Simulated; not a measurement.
# GeAg2S4Ba, a composed functional: a self-consistent calculation at fixed positions

Program: an electronic-structure code (development build), plane waves with its own PAW datasets. The cell matches entry 7209358 of the Crystallography Open Database, at 0.979 times its volume per atom.

## Input

Lengths are in Å, energies in eV and positions fractional. Keys for the starting density, mixing and convergence are left out.

```yaml
crystal:
  lattice:
    - [-3.389759, 3.389759, 3.980038]
    - [3.389759, -3.389759, 3.980038]
    - [3.389759, 3.389759, -3.980038]
  atoms:
    - { symbol: Ge, position: [0.5, 0.5, 0.0] }
    - { symbol: Ag, position: [0.75, 0.25, 0.5] }
    - { symbol: Ag, position: [0.25, 0.75, 0.5] }
    - { symbol: S, position: [0.5323, 0.5323, 0.3766] }
    - { symbol: S, position: [0.4677, 0.8443, 0.0] }
    - { symbol: S, position: [0.1557, 0.1557, 0.6234] }
    - { symbol: S, position: [0.8443, 0.4677, 0.0] }
    - { symbol: Ba, position: [0.0, 0.0, 0.0] }
kpoints:
  mp_grid: { grid: [2, 2, 2], shift: [0, 0, 0] }
magnetization:
  spin_polarized: false
scf:
  occupations: { method: fermi_dirac, width: 0.0124 }
hamiltonian:
  pseudopotentials: { kind: paw }
  xc: { exchange: pbesol, correlation: pbesol, exx: { coeff: 0.385 } }
basis:
  ecutwfc: 420
```

## Result

The hybrid ran on the mesh above. Its free energy and density were then corrected to a 4×4×4 mesh, by adding the change that a PBEsol run showed between the two meshes.

- Free energy: -28873.4641 eV per cell, -3609.1830 eV per atom (its zero depends on the PAW datasets)
- Valence electrons: 86
- k-points at the start of the run: 4
- Spin: not polarised

Electrons near each atom are the smooth valence density's integral over a sphere (radii in Å: Ge 1.40, Ag 1.40, S 1.32, Ba 1.40). The spheres may overlap, only waves up to 11 Å⁻¹ are summed, and the values aren't ionic charges.

| Atom | Electrons |
|---|---|
| Ge 1 | 13.47 |
| Ag 2 | 18.05 |
| Ag 3 | 18.05 |
| S 4 | 5.44 |
| S 5 | 5.44 |
| S 6 | 5.44 |
| S 7 | 5.44 |
| Ba 8 | 7.30 |

Long-wave Fourier components of the smooth valence density, as its integral over the cell times exp(-iG·r), in electrons:

| h k l | d, Å | Re | Im |
|---|---|---|---|
| 0 1 0 | 5.161 | -9.25 | 0.00 |
| 0 1 -1 | 5.161 | -9.25 | 0.00 |
| 1 0 0 | 5.161 | -9.25 | 0.00 |
| 1 0 -1 | 5.161 | -9.25 | 0.00 |
| 0 0 1 | 4.794 | -11.6 | 0.00 |
| 1 -1 0 | 4.794 | -11.6 | 0.00 |
| 1 1 -1 | 3.980 | -19.5 | 0.00 |
| 1 -1 1 | 3.390 | 32.7 | 0.00 |
| 1 -1 -1 | 3.390 | 32.7 | 0.00 |
| 1 1 0 | 3.062 | 38.2 | -8.71 |
| 0 2 -1 | 3.062 | 38.2 | 8.71 |
| 1 1 -2 | 3.062 | 38.2 | -8.71 |
| 2 0 -1 | 3.062 | 38.2 | 8.71 |
| 1 0 1 | 2.833 | -4.76 | 5.25 |

This state isn't known to be the ground state.
